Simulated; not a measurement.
# C3H7, PBE0: a self-consistent calculation at fixed positions

Program: an electronic-structure code (development build), plane waves with its own PAW datasets. The system is an isolated atom, molecule or cluster in a periodic box.

## Input

Lengths are in Å, energies in eV and positions fractional. Keys for the starting density, mixing and convergence are left out.

```yaml
crystal:
  lattice:
    - [10.901164, 0.0, 0.0]
    - [0.0, 10.435447, 0.0]
    - [0.0, 0.0, 10.321645]
  atoms:
    - { symbol: C, position: [0.5903846, 0.556136574, 0.526068475], spin: 1.0 }
    - { symbol: C, position: [0.492467348, 0.456533097, 0.55756895], spin: 0.0 }
    - { symbol: C, position: [0.409946082, 0.433707438, 0.441287466], spin: 0.0 }
    - { symbol: H, position: [0.548187839, 0.631917524, 0.470977757], spin: 0.0 }
    - { symbol: H, position: [0.661678624, 0.511027582, 0.466770428], spin: 0.0 }
    - { symbol: H, position: [0.53737871, 0.368082476, 0.581982878], spin: 0.0 }
    - { symbol: H, position: [0.439137723, 0.491108985, 0.638442845], spin: 0.0 }
    - { symbol: H, position: [0.377004902, 0.527485998, 0.404180591], spin: 0.0 }
    - { symbol: H, position: [0.4615343, 0.389771025, 0.361557155], spin: 0.0 }
    - { symbol: H, position: [0.338321376, 0.37412574, 0.467173132], spin: 0.0 }
kpoints:
  mp_grid: { grid: [1, 1, 1], shift: [0, 0, 0] }
magnetization:
  spin_polarized: true
scf:
  occupations: { method: gaussian, width: 0.0866 }
hamiltonian:
  pseudopotentials: { kind: paw }
  xc: pbe0
basis:
  ecutwfc: 420
```

## Result

- Free energy: -864.0646 eV per cell, -86.4065 eV per atom (its zero depends on the PAW datasets)
- Valence electrons: 19
- k-points at the start of the run: 1
- Spin: collinear
- Total spin moment of the cell: about 1.0 μB

Electrons near each atom are the smooth valence density's integral over a sphere (radii in Å: C 1.06, H 0.66). The spheres may overlap, only waves up to 11 Å⁻¹ are summed, and the values aren't ionic charges. The spin moments are the program's own, from other spheres that don't overlap.

| Atom | Electrons | Spin moment, μB |
|---|---|---|
| C 1 | 4.24 | 0.17 |
| C 2 | 4.71 | 0.00 |
| C 3 | 4.68 | 0.01 |
| H 4 | 0.90 | 0.00 |
| H 5 | 0.87 | 0.00 |
| H 6 | 0.91 | 0.00 |
| H 7 | 0.90 | 0.01 |
| H 8 | 0.86 | 0.00 |
| H 9 | 0.88 | 0.00 |
| H 10 | 0.95 | 0.00 |

Long-wave Fourier components of the smooth valence density, as its integral over the cell times exp(-iG·r), in electrons:

| h k l | d, Å | Re | Im |
|---|---|---|---|
| 1 0 0 | 10.901 | -15.7 | -0.88 |
| 0 1 0 | 10.435 | -16.4 | -2.34 |
| 0 0 1 | 10.322 | -16.6 | 0.00 |
| 1 1 0 | 7.538 | 11.2 | 2.69 |
| 1 -1 0 | 7.538 | 15.8 | -1.32 |
| 1 0 1 | 7.495 | 12.3 | 0.08 |
| 1 0 -1 | 7.495 | 15.0 | 0.86 |
| 0 1 1 | 7.338 | 13.9 | 1.67 |
| 0 1 -1 | 7.338 | 14.7 | 1.96 |
| 1 1 1 | 6.088 | -8.36 | -0.97 |
| 1 1 -1 | 6.088 | -11.0 | -2.73 |
| 1 -1 1 | 6.088 | -13.0 | 1.27 |
| 1 -1 -1 | 6.088 | -14.8 | 1.16 |
| 2 0 0 | 5.451 | 8.39 | 1.30 |

This state isn't known to be the ground state.
